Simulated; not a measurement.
# Ge3Yb3Ag3, r2SCAN: a self-consistent calculation at fixed positions

Program: an electronic-structure code (development build), plane waves with its own PAW datasets. The cell matches entry 8103393 of the Crystallography Open Database, at 1.010 times its volume per atom.

## Input

Lengths are in Å, energies in eV and positions fractional. Keys for the starting density, mixing and convergence are left out.

```yaml
crystal:
  lattice:
    - [7.07624902, 0.0, 0.0]
    - [-3.53812451, 6.12821386, 0.0]
    - [0.0, 0.0, 4.15269579]
  atoms:
    - { symbol: Ge, position: [0.0, 0.0, 0.0] }
    - { symbol: Yb, position: [0.58159, 0.0, 0.0] }
    - { symbol: Yb, position: [0.41841, 0.41841, 0.0] }
    - { symbol: Yb, position: [0.0, 0.58159, 0.0] }
    - { symbol: Ge, position: [0.3333, 0.6667, 0.5] }
    - { symbol: Ge, position: [0.6667, 0.3333, 0.5] }
    - { symbol: Ag, position: [0.25011, 0.0, 0.5] }
    - { symbol: Ag, position: [0.74989, 0.74989, 0.5] }
    - { symbol: Ag, position: [0.0, 0.25011, 0.5] }
kpoints:
  mp_grid: { grid: [3, 3, 4], shift: [0.0, 0.0, 0.5] }
magnetization:
  spin_polarized: false
scf:
  occupations: { method: cold, width: 0.081 }
  lower_state_search: standard
hamiltonian:
  pseudopotentials: { kind: paw }
  xc: r2scan
basis:
  ecutwfc: 500
```

## Result

- Free energy: -77143.1176 eV per cell, -8571.4575 eV per atom (its zero depends on the PAW datasets)
- Energy extrapolated to zero smearing: -77143.1717 eV per cell
- Valence electrons: 171
- k-points at the start of the run: 8
- Spin: not polarised

Electrons near each atom are the smooth valence density's integral over a sphere (radii in Å: Ge 1.40, Yb 1.40, Ag 1.40). The spheres may overlap, only waves up to 11 Å⁻¹ are summed, and the values aren't ionic charges.

| Atom | Electrons |
|---|---|
| Ge 1 | 13.01 |
| Yb 2 | 22.05 |
| Yb 3 | 22.05 |
| Yb 4 | 22.05 |
| Ge 5 | 13.10 |
| Ge 6 | 13.10 |
| Ag 7 | 18.20 |
| Ag 8 | 18.20 |
| Ag 9 | 18.20 |

Long-wave Fourier components of the smooth valence density, as its integral over the cell times exp(-iG·r), in electrons:

| h k l | d, Å | Re | Im |
|---|---|---|---|
| 0 1 0 | 6.128 | 1.05 | 0.00 |
| 1 0 0 | 6.128 | 1.05 | 0.00 |
| 1 -1 0 | 6.128 | 1.03 | 0.00 |
| 0 0 1 | 4.153 | 0.76 | 0.00 |
| 1 1 0 | 3.538 | -4.11 | 4.82 |
| 1 -2 0 | 3.538 | -4.11 | 4.82 |
| 2 -1 0 | 3.538 | -4.11 | -4.82 |
| 0 1 1 | 3.438 | -6.01 | 0.00 |
| 0 1 -1 | 3.438 | -6.01 | 0.00 |
| 1 0 1 | 3.438 | -6.01 | 0.00 |
| 1 0 -1 | 3.438 | -6.01 | 0.00 |
| 1 -1 1 | 3.438 | -6.00 | 0.00 |
| 1 -1 -1 | 3.438 | -6.00 | 0.00 |
| 0 2 0 | 3.064 | 20.9 | 0.00 |

This state isn't known to be the ground state.
